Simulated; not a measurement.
# SrY2Bi2, a composed functional: a self-consistent calculation at fixed positions

Program: an electronic-structure code (development build), plane waves with its own PAW datasets. The cell is a known structure type with other elements put in, at an estimated volume, with no exact symmetry. It was generated, and needn't be a real material.

## Input

Lengths are in Å, energies in eV and positions fractional. Keys for the starting density, mixing and convergence are left out.

```yaml
crystal:
  lattice:
    - [2.45638742, 4.23300307, -0.01508633]
    - [-2.43367552, 4.21989056, -0.03624794]
    - [0.03515115, -0.04923059, 8.03511332]
  atoms:
    - { symbol: Sr, position: [0.015936, 0.955875, 0.02178] }
    - { symbol: "Y", position: [0.387051, 0.235027, 0.610712] }
    - { symbol: "Y", position: [0.707404, 0.627309, 0.367148] }
    - { symbol: Bi, position: [0.258226, 0.361102, 0.205669] }
    - { symbol: Bi, position: [0.651956, 0.633226, 0.684027] }
kpoints:
  mp_grid: { grid: [4, 4, 3], shift: [0.0, 0.5, 0.5] }
magnetization:
  spin_polarized: false
scf:
  occupations: { method: methfessel_paxton, width: 0.0162 }
  lower_state_search: "off"
hamiltonian:
  pseudopotentials: { kind: paw }
  xc: { exchange: rpw86, correlation: pbe }
basis:
  ecutwfc: 420
```

## Result

- Free energy: -36319.4490 eV per cell, -7263.8898 eV per atom (its zero depends on the PAW datasets)
- Energy extrapolated to zero smearing: -36319.4490 eV per cell
- Valence electrons: 62
- k-points at the start of the run: 24
- Spin: not polarised

Electrons near each atom are the smooth valence density's integral over a sphere (radii in Å: Sr 1.40, Y 1.40, Bi 1.40). The spheres may overlap, only waves up to 11 Å⁻¹ are summed, and the values aren't ionic charges.

| Atom | Electrons |
|---|---|
| Sr 1 | 8.07 |
| Y 2 | 9.08 |
| Y 3 | 9.18 |
| Bi 4 | 13.19 |
| Bi 5 | 13.33 |

Long-wave Fourier components of the smooth valence density, as its integral over the cell times exp(-iG·r), in electrons:

| h k l | d, Å | Re | Im |
|---|---|---|---|
| 0 0 1 | 8.034 | -7.10 | -2.85 |
| 1 0 0 | 4.243 | -7.75 | -0.26 |
| 1 1 0 | 4.226 | -12.7 | -3.24 |
| 0 1 0 | 4.223 | -12.2 | -0.47 |
| 0 0 2 | 4.017 | -9.15 | -14.6 |
| 1 1 -1 | 3.759 | 2.11 | 3.42 |
| 0 1 -1 | 3.759 | 15.0 | -4.68 |
| 1 0 1 | 3.754 | 3.35 | -15.0 |
| 1 0 -1 | 3.749 | 22.2 | -0.04 |
| 1 1 1 | 3.722 | 18.5 | 10.5 |
| 0 1 1 | 3.717 | 2.86 | 1.43 |
| 0 1 -2 | 2.931 | 19.6 | -0.20 |
| 1 1 -2 | 2.930 | 4.45 | -1.64 |
| 1 0 2 | 2.919 | -0.73 | 5.62 |

This state isn't known to be the ground state.
